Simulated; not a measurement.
# Zn8Ca4Sb7As, r2SCAN: a self-consistent calculation at fixed positions

Program: an electronic-structure code (development build), plane waves with its own PAW datasets. The cell is a crystal's, with a point defect. It was generated, and needn't be a real material.

## Input

Lengths are in Å, energies in eV and positions fractional. Keys for the starting density, mixing and convergence are left out.

```yaml
crystal:
  lattice:
    - [8.894196, 0.084801, -0.100515]
    - [-4.373658, 7.700675, 0.092519]
    - [-0.084468, 0.041009, 7.441775]
  atoms:
    - { symbol: Zn, position: [0.13395, 0.334473, 0.635234] }
    - { symbol: Zn, position: [0.157008, 0.836616, 0.652376] }
    - { symbol: Zn, position: [0.65592, 0.326879, 0.65282] }
    - { symbol: Zn, position: [0.628938, 0.836173, 0.662269] }
    - { symbol: Zn, position: [0.314997, 0.147775, 0.378367] }
    - { symbol: Zn, position: [0.33022, 0.67462, 0.355425] }
    - { symbol: Zn, position: [0.854035, 0.180906, 0.362374] }
    - { symbol: Zn, position: [0.841235, 0.695737, 0.334421] }
    - { symbol: Ca, position: [0.975451, 0.975732, 0.008935] }
    - { symbol: Ca, position: [0.983184, 0.518482, 0.020284] }
    - { symbol: Ca, position: [0.493534, 0.995062, 0.990326] }
    - { symbol: Ca, position: [0.485444, 0.481548, 0.008246] }
    - { symbol: Sb, position: [0.17439, 0.365822, 0.2491] }
    - { symbol: Sb, position: [0.144876, 0.821284, 0.226978] }
    - { symbol: Sb, position: [0.634748, 0.325516, 0.27138] }
    - { symbol: Sb, position: [0.666634, 0.856061, 0.291025] }
    - { symbol: Sb, position: [0.336073, 0.180601, 0.745073] }
    - { symbol: Sb, position: [0.349602, 0.673361, 0.733808] }
    - { symbol: As, position: [0.795992, 0.150979, 0.722731] }
    - { symbol: Sb, position: [0.845464, 0.650008, 0.740376] }
kpoints:
  mp_grid: { grid: [3, 3, 3], shift: [0.0, 0.0, 0.0] }
magnetization:
  spin_polarized: false
scf:
  occupations: { method: fermi_dirac, width: 0.0655 }
  lower_state_search: "off"
hamiltonian:
  pseudopotentials: { kind: paw }
  xc: r2scan
basis:
  ecutwfc: 500
```

## Result

- Free energy: -84259.3734 eV per cell, -4212.9687 eV per atom (its zero depends on the PAW datasets)
- Energy extrapolated to zero smearing: -84259.3663 eV per cell
- Valence electrons: 256
- k-points at the start of the run: 14
- Spin: not polarised

Electrons near each atom are the smooth valence density's integral over a sphere (radii in Å: Zn 1.40, Ca 1.40, Sb 1.40, As 1.40). The spheres may overlap, only waves up to 11 Å⁻¹ are summed, and the values aren't ionic charges.

| Atom | Electrons |
|---|---|
| Zn 1 | 10.99 |
| Zn 2 | 11.14 |
| Zn 3 | 11.28 |
| Zn 4 | 11.42 |
| Zn 5 | 11.11 |
| Zn 6 | 11.25 |
| Zn 7 | 11.17 |
| Zn 8 | 11.23 |
| Ca 9 | 8.38 |
| Ca 10 | 8.47 |
| Ca 11 | 8.38 |
| Ca 12 | 8.42 |
| Sb 13 | 13.29 |
| Sb 14 | 13.38 |
| Sb 15 | 13.25 |
| Sb 16 | 13.33 |
| Sb 17 | 13.29 |
| Sb 18 | 13.40 |
| As 19 | 14.12 |
| Sb 20 | 13.32 |

Long-wave Fourier components of the smooth valence density, as its integral over the cell times exp(-iG·r), in electrons:

| h k l | d, Å | Re | Im |
|---|---|---|---|
| 1 0 0 | 7.775 | -2.01 | 0.17 |
| 0 1 0 | 7.742 | 1.84 | 2.69 |
| 1 -1 0 | 7.647 | -6.13 | -0.59 |
| 0 0 1 | 7.440 | -27.2 | 0.75 |
| 1 0 -1 | 5.414 | 5.33 | 5.44 |
| 1 -1 -1 | 5.401 | 1.49 | -3.17 |
| 0 1 1 | 5.395 | 0.11 | 7.88 |
| 1 0 1 | 5.338 | -1.51 | -9.34 |
| 0 1 -1 | 5.334 | -6.50 | 2.85 |
| 1 -1 1 | 5.267 | 2.38 | -13.9 |
| 1 1 0 | 4.501 | 0.10 | 11.3 |
| 2 -1 0 | 4.446 | -0.13 | -8.81 |
| 1 -2 0 | 4.427 | -0.43 | 3.19 |
| 2 0 0 | 3.888 | -38.5 | -1.47 |

This state isn't known to be the ground state.
